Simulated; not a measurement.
# F6Rb2KCr, PBE: a self-consistent calculation at fixed positions

Program: an electronic-structure code (development build), plane waves with its own PAW datasets. The cell is disordered. It was generated, and needn't be a real material.

## Input

Lengths are in Å, energies in eV and positions fractional. Keys for the starting density, mixing and convergence are left out.

```yaml
crystal:
  lattice:
    - [6.111363, -0.235662, 0.931902]
    - [1.20885, 5.138776, -0.687727]
    - [0.052342, 0.62339, 5.390528]
  atoms:
    - { symbol: F, position: [0.309078, 0.21853, 0.87168] }
    - { symbol: F, position: [0.105991, 0.060238, 0.847512] }
    - { symbol: F, position: [0.328758, 0.045039, 0.11832] }
    - { symbol: F, position: [0.644299, 0.39035, 0.77421] }
    - { symbol: F, position: [0.862533, 0.146395, 0.758812] }
    - { symbol: F, position: [0.629521, 0.143379, 0.951055] }
    - { symbol: Rb, position: [0.998167, 0.606637, 0.781428] }
    - { symbol: Rb, position: [0.401039, 0.553937, 0.209357] }
    - { symbol: K, position: [0.921761, 0.201961, 0.290414] }
    - { symbol: Cr, position: [0.588151, 0.903696, 0.567687] }
kpoints:
  mp_grid: { grid: [3, 4, 4], shift: [0.5, 0.0, 0.5] }
magnetization:
  spin_polarized: false
scf:
  occupations: { method: fermi_dirac }
  lower_state_search: "off"
hamiltonian:
  pseudopotentials: { kind: paw }
  xc: pbe
basis:
  ecutwfc: 420
```

## Result

- Free energy: -16280.4725 eV per cell, -1628.0472 eV per atom (its zero depends on the PAW datasets)
- Energy extrapolated to zero smearing: -16280.1626 eV per cell
- Valence electrons: 83
- k-points at the start of the run: 24
- Spin: not polarised

Electrons near each atom are the smooth valence density's integral over a sphere (radii in Å: F 0.96, Rb 1.40, K 1.40, Cr 1.40). The spheres may overlap, only waves up to 11 Å⁻¹ are summed, and the values aren't ionic charges.

| Atom | Electrons |
|---|---|
| F 1 | 6.72 |
| F 2 | 6.69 |
| F 3 | 6.69 |
| F 4 | 6.71 |
| F 5 | 6.75 |
| F 6 | 6.73 |
| Rb 7 | 7.52 |
| Rb 8 | 7.51 |
| K 9 | 7.91 |
| Cr 10 | 12.64 |

Long-wave Fourier components of the smooth valence density, as its integral over the cell times exp(-iG·r), in electrons:

| h k l | d, Å | Re | Im |
|---|---|---|---|
| 1 0 0 | 6.020 | -7.40 | 4.94 |
| 0 0 1 | 5.356 | 10.9 | 18.5 |
| 0 1 0 | 5.243 | 17.0 | -18.5 |
| 1 0 1 | 4.363 | -8.47 | -7.72 |
| 1 1 0 | 4.342 | 0.20 | -4.23 |
| 0 1 -1 | 3.829 | -4.34 | -18.9 |
| 1 0 -1 | 3.718 | 11.1 | -15.1 |
| 0 1 1 | 3.670 | 6.18 | -10.8 |
| 1 -1 0 | 3.654 | -3.94 | 4.90 |
| 1 1 1 | 3.514 | 0.47 | -1.32 |
| 1 1 -1 | 3.248 | 9.73 | 5.66 |
| 1 -1 1 | 3.214 | 11.5 | -17.9 |
| 2 0 0 | 3.010 | 4.23 | -2.38 |
| 1 -1 -1 | 2.855 | -3.22 | -15.6 |

This state isn't known to be the ground state.
